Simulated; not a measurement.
# N4S4C4Eu2O6PtNa2H6, PBE: a self-consistent calculation at fixed positions

Program: an electronic-structure code (development build), plane waves with its own PAW datasets. The cell is a stack of two films. It was generated, and needn't be a real material.

## Input

Lengths are in Å, energies in eV and positions fractional. Keys for the starting density, mixing and convergence are left out.

```yaml
crystal:
  lattice:
    - [5.777747, -0.045438, -0.117146]
    - [2.482569, 5.354428, -0.040119]
    - [-0.269165, 0.028289, 13.446779]
  atoms:
    - { symbol: "N", position: [0.623102, 0.848713, 0.998118] }
    - { symbol: "N", position: [0.779146, 0.940902, 0.405847] }
    - { symbol: "N", position: [0.235219, 0.524042, 0.081872] }
    - { symbol: "N", position: [0.110701, 0.387512, 0.326672] }
    - { symbol: S, position: [0.187977, 0.023833, 0.580787] }
    - { symbol: S, position: [0.607526, 0.429718, 0.476402] }
    - { symbol: S, position: [0.68914, 0.314072, 0.145097] }
    - { symbol: S, position: [0.283548, 0.934674, 0.254786] }
    - { symbol: C, position: [0.471835, 0.920542, 0.624985] }
    - { symbol: C, position: [0.680167, 0.181926, 0.42737] }
    - { symbol: C, position: [0.428676, 0.437834, 0.108178] }
    - { symbol: C, position: [0.204655, 0.184123, 0.311132] }
    - { symbol: Eu, position: [0.006783, 0.597205, 0.528053] }
    - { symbol: Eu, position: [0.829601, 0.759214, 0.21336] }
    - { symbol: O, position: [0.382713, 0.537759, 0.777802] }
    - { symbol: O, position: [0.052666, 0.100516, 0.788455] }
    - { symbol: O, position: [0.808031, 0.814168, 0.787178] }
    - { symbol: O, position: [0.78084, 0.087256, 0.95704] }
    - { symbol: O, position: [0.104301, 0.51368, 0.952301] }
    - { symbol: O, position: [0.343425, 0.864818, 0.950163] }
    - { symbol: Pt, position: [0.089101, 0.80983, 0.701505] }
    - { symbol: Na, position: [0.397378, 0.156797, 0.701574] }
    - { symbol: Na, position: [0.7477, 0.485263, 0.700321] }
    - { symbol: H, position: [0.43084, 0.613145, 0.831811] }
    - { symbol: H, position: [0.940827, 0.169246, 0.839784] }
    - { symbol: H, position: [0.877425, 0.682908, 0.848859] }
    - { symbol: H, position: [0.733676, 0.027567, 0.901717] }
    - { symbol: H, position: [0.221158, 0.487156, 0.8999] }
    - { symbol: H, position: [0.272097, 0.983094, 0.907068] }
kpoints:
  mp_grid: { grid: [4, 4, 2], shift: [0.5, 0.0, 0.5] }
magnetization:
  spin_polarized: false
scf:
  occupations: { method: fermi_dirac }
  lower_state_search: "off"
hamiltonian:
  pseudopotentials: { kind: paw }
  xc: pbe
basis:
  ecutwfc: 420
```

## Result

- Free energy: -42644.4461 eV per cell, -1470.4981 eV per atom (its zero depends on the PAW datasets)
- Energy extrapolated to zero smearing: -42643.4109 eV per cell
- Valence electrons: 172
- k-points at the start of the run: 16
- Spin: not polarised

Electrons near each atom are the smooth valence density's integral over a sphere (radii in Å: N 1.02, S 1.32, C 1.06, Eu 1.40, O 0.95, Pt 1.40, Na 1.40, H 0.66). The spheres may overlap, only waves up to 11 Å⁻¹ are summed, and the values aren't ionic charges.

| Atom | Electrons |
|---|---|
| N 1 | 4.25 |
| N 2 | 5.02 |
| N 3 | 5.55 |
| N 4 | 5.49 |
| S 5 | 6.02 |
| S 6 | 5.97 |
| S 7 | 6.07 |
| S 8 | 5.87 |
| C 9 | 3.99 |
| C 10 | 4.59 |
| C 11 | 5.67 |
| C 12 | 5.24 |
| Eu 13 | 14.78 |
| Eu 14 | 14.58 |
| O 15 | 5.88 |
| O 16 | 5.90 |
| O 17 | 5.72 |
| O 18 | 5.68 |
| O 19 | 5.65 |
| O 20 | 5.77 |
| Pt 21 | 17.29 |
| Na 22 | 9.23 |
| Na 23 | 8.39 |
| H 24 | 1.14 |
| H 25 | 1.15 |
| H 26 | 0.79 |
| H 27 | 1.27 |
| H 28 | 1.08 |
| H 29 | 1.36 |

Long-wave Fourier components of the smooth valence density, as its integral over the cell times exp(-iG·r), in electrons:

| h k l | d, Å | Re | Im |
|---|---|---|---|
| 0 0 1 | 13.438 | -7.23 | 24.3 |
| 0 0 2 | 6.719 | -19.7 | -13.9 |
| 0 1 0 | 5.374 | 0.34 | 25.8 |
| 1 0 0 | 5.258 | 22.8 | -0.22 |
| 0 1 1 | 4.996 | -3.57 | 7.30 |
| 0 1 -1 | 4.983 | 11.2 | -4.74 |
| 1 0 -1 | 4.961 | -26.9 | -4.94 |
| 1 1 0 | 4.906 | -10.2 | 22.1 |
| 1 0 1 | 4.834 | 1.44 | 5.33 |
| 1 1 -1 | 4.657 | 3.32 | -14.3 |
| 1 1 1 | 4.562 | 10.2 | 17.7 |
| 0 0 3 | 4.479 | 7.52 | -4.81 |
| 1 0 -2 | 4.220 | -2.43 | 1.55 |
| 0 1 2 | 4.204 | -0.53 | 0.93 |

This state isn't known to be the ground state.
